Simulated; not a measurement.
# Cu2Ir3S8, a composed functional: a self-consistent calculation at fixed positions

Program: an electronic-structure code (development build), plane waves with its own PAW datasets. The cell is a crystal's, with a point defect. It was generated, and needn't be a real material.

## Input

Lengths are in Å, energies in eV and positions fractional. Keys for the starting density, mixing and convergence are left out.

```yaml
crystal:
  lattice:
    - [-0.041985, 7.007817, -0.015817]
    - [7.036943, -0.041985, -0.020125]
    - [3.512175, 3.494466, -5.079616]
  atoms:
    - { symbol: Cu, position: [0.031755, 0.008974, 0.993318] }
    - { symbol: Cu, position: [0.751622, 0.259747, 0.504758] }
    - { symbol: Ir, position: [0.388736, 0.650642, 0.203503] }
    - { symbol: Ir, position: [0.406118, 0.648347, 0.72405] }
    - { symbol: Ir, position: [0.356107, 0.198498, 0.212056] }
    - { symbol: S, position: [0.660494, 0.372412, 0.189224] }
    - { symbol: S, position: [0.187728, 0.352474, 0.682607] }
    - { symbol: S, position: [0.121355, 0.392182, 0.230693] }
    - { symbol: S, position: [0.067322, 0.860213, 0.796898] }
    - { symbol: S, position: [0.164839, 0.891227, 0.239934] }
    - { symbol: S, position: [0.597378, 0.356395, 0.78814] }
    - { symbol: S, position: [0.629869, 0.859469, 0.258049] }
    - { symbol: S, position: [0.58619, 0.831339, 0.808514] }
kpoints:
  mp_grid: { grid: [3, 3, 4], shift: [0.5, 0.0, 0.0] }
magnetization:
  spin_polarized: false
scf:
  occupations: { method: fermi_dirac }
  lower_state_search: "off"
hamiltonian:
  pseudopotentials: { kind: paw }
  xc: { exchange: { rpw86: 0.14, pbe: 0.86 }, correlation: vwn5 }
basis:
  ecutwfc: 420
```

## Result

- Free energy: -56798.9201 eV per cell, -4369.1477 eV per atom (its zero depends on the PAW datasets)
- Energy extrapolated to zero smearing: -56798.7722 eV per cell
- Valence electrons: 137
- k-points at the start of the run: 19
- Spin: not polarised

Electrons near each atom are the smooth valence density's integral over a sphere (radii in Å: Cu 1.40, Ir 1.40, S 1.32). The spheres may overlap, only waves up to 11 Å⁻¹ are summed, and the values aren't ionic charges.

| Atom | Electrons |
|---|---|
| Cu 1 | 19.33 |
| Cu 2 | 18.77 |
| Ir 3 | 16.32 |
| Ir 4 | 15.92 |
| Ir 5 | 16.26 |
| S 6 | 5.29 |
| S 7 | 5.44 |
| S 8 | 5.75 |
| S 9 | 5.29 |
| S 10 | 5.49 |
| S 11 | 5.57 |
| S 12 | 5.35 |
| S 13 | 5.96 |

Long-wave Fourier components of the smooth valence density, as its integral over the cell times exp(-iG·r), in electrons:

| h k l | d, Å | Re | Im |
|---|---|---|---|
| 0 1 1 | 5.794 | 6.39 | 11.7 |
| 1 0 1 | 5.774 | -0.03 | -15.2 |
| 0 1 0 | 5.762 | 3.11 | -8.18 |
| 1 0 0 | 5.749 | -16.4 | -15.7 |
| 0 0 1 | 5.061 | 9.33 | -12.2 |
| 1 -1 0 | 4.995 | 9.12 | 12.1 |
| 1 1 1 | 4.936 | 3.97 | 11.7 |
| 1 -1 -1 | 3.557 | 39.8 | -4.47 |
| 1 -1 1 | 3.554 | 22.6 | -5.70 |
| 1 1 2 | 3.547 | 19.8 | -5.10 |
| 1 1 0 | 3.521 | 41.1 | -8.02 |
| 0 2 1 | 3.518 | 22.4 | 1.30 |
| 2 0 1 | 3.504 | 39.8 | 5.38 |
| 0 1 2 | 3.050 | 18.1 | -13.3 |

This state isn't known to be the ground state.
